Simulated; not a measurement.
# EuClO4Bi2, PBE: a self-consistent calculation at fixed positions

Program: an electronic-structure code (development build), plane waves with its own PAW datasets. The cell is a known structure type with other elements put in, then strained and with its atoms displaced. It was generated, and needn't be a real material.

## Input

Lengths are in Å, energies in eV and positions fractional. Keys for the starting density, mixing and convergence are left out.

```yaml
crystal:
  lattice:
    - [3.946727, 0.002507, -0.002976]
    - [0.002507, 3.961406, 0.008372]
    - [-0.00687, 0.019325, 9.126471]
  atoms:
    - { symbol: Eu, position: [0.030418, 0.018241, 0.008276] }
    - { symbol: Cl, position: [0.99077, 0.0373, 0.491246] }
    - { symbol: O, position: [0.509183, 0.005095, 0.847677] }
    - { symbol: O, position: [0.007179, 0.516081, 0.845763] }
    - { symbol: O, position: [0.52973, 0.05316, 0.137621] }
    - { symbol: O, position: [0.04035, 0.450126, 0.164995] }
    - { symbol: Bi, position: [0.506721, 0.508193, 0.72095] }
    - { symbol: Bi, position: [0.514806, 0.539701, 0.287762] }
kpoints:
  mp_grid: { grid: [5, 5, 2], shift: [0.5, 0.0, 0.5] }
magnetization:
  spin_polarized: false
scf:
  occupations: { method: fermi_dirac }
  lower_state_search: "off"
hamiltonian:
  pseudopotentials: { kind: paw }
  xc: pbe
basis:
  ecutwfc: 420
```

## Result

- Free energy: -36906.9090 eV per cell, -4613.3636 eV per atom (its zero depends on the PAW datasets)
- Energy extrapolated to zero smearing: -36906.5496 eV per cell
- Valence electrons: 78
- k-points at the start of the run: 25
- Spin: not polarised

Electrons near each atom are the smooth valence density's integral over a sphere (radii in Å: Eu 1.40, Cl 1.28, O 0.95, Bi 1.40). The spheres may overlap, only waves up to 11 Å⁻¹ are summed, and the values aren't ionic charges.

| Atom | Electrons |
|---|---|
| Eu 1 | 14.80 |
| Cl 2 | 6.17 |
| O 3 | 5.63 |
| O 4 | 5.63 |
| O 5 | 5.63 |
| O 6 | 5.65 |
| Bi 7 | 12.65 |
| Bi 8 | 12.59 |

Long-wave Fourier components of the smooth valence density, as the integral over the cell of the density times exp(-iG·r), in electrons:

| h k l | d, Å | Re | Im |
|---|---|---|---|
| 0 0 1 | 9.126 | 16.9 | -0.87 |
| 0 0 2 | 4.563 | -9.02 | 0.40 |
| 0 1 0 | 3.961 | -3.04 | -2.45 |
| 1 0 0 | 3.947 | -3.37 | -0.89 |
| 0 1 1 | 3.639 | 10.2 | -3.24 |
| 0 1 -1 | 3.628 | 12.6 | -1.84 |
| 1 0 -1 | 3.624 | 9.76 | -1.32 |
| 1 0 1 | 3.620 | 9.65 | -4.01 |
| 0 0 3 | 3.042 | -1.89 | -3.13 |
| 0 1 2 | 2.998 | 24.6 | -4.84 |
| 1 0 -2 | 2.987 | 26.1 | -1.37 |
| 0 1 -2 | 2.985 | 32.0 | -1.54 |
| 1 0 2 | 2.983 | 24.7 | -2.95 |
| 1 1 0 | 2.798 | 9.16 | -3.51 |

This state isn't known to be the ground state. Spin polarisation was switched off, and a magnetic state may lie much lower.
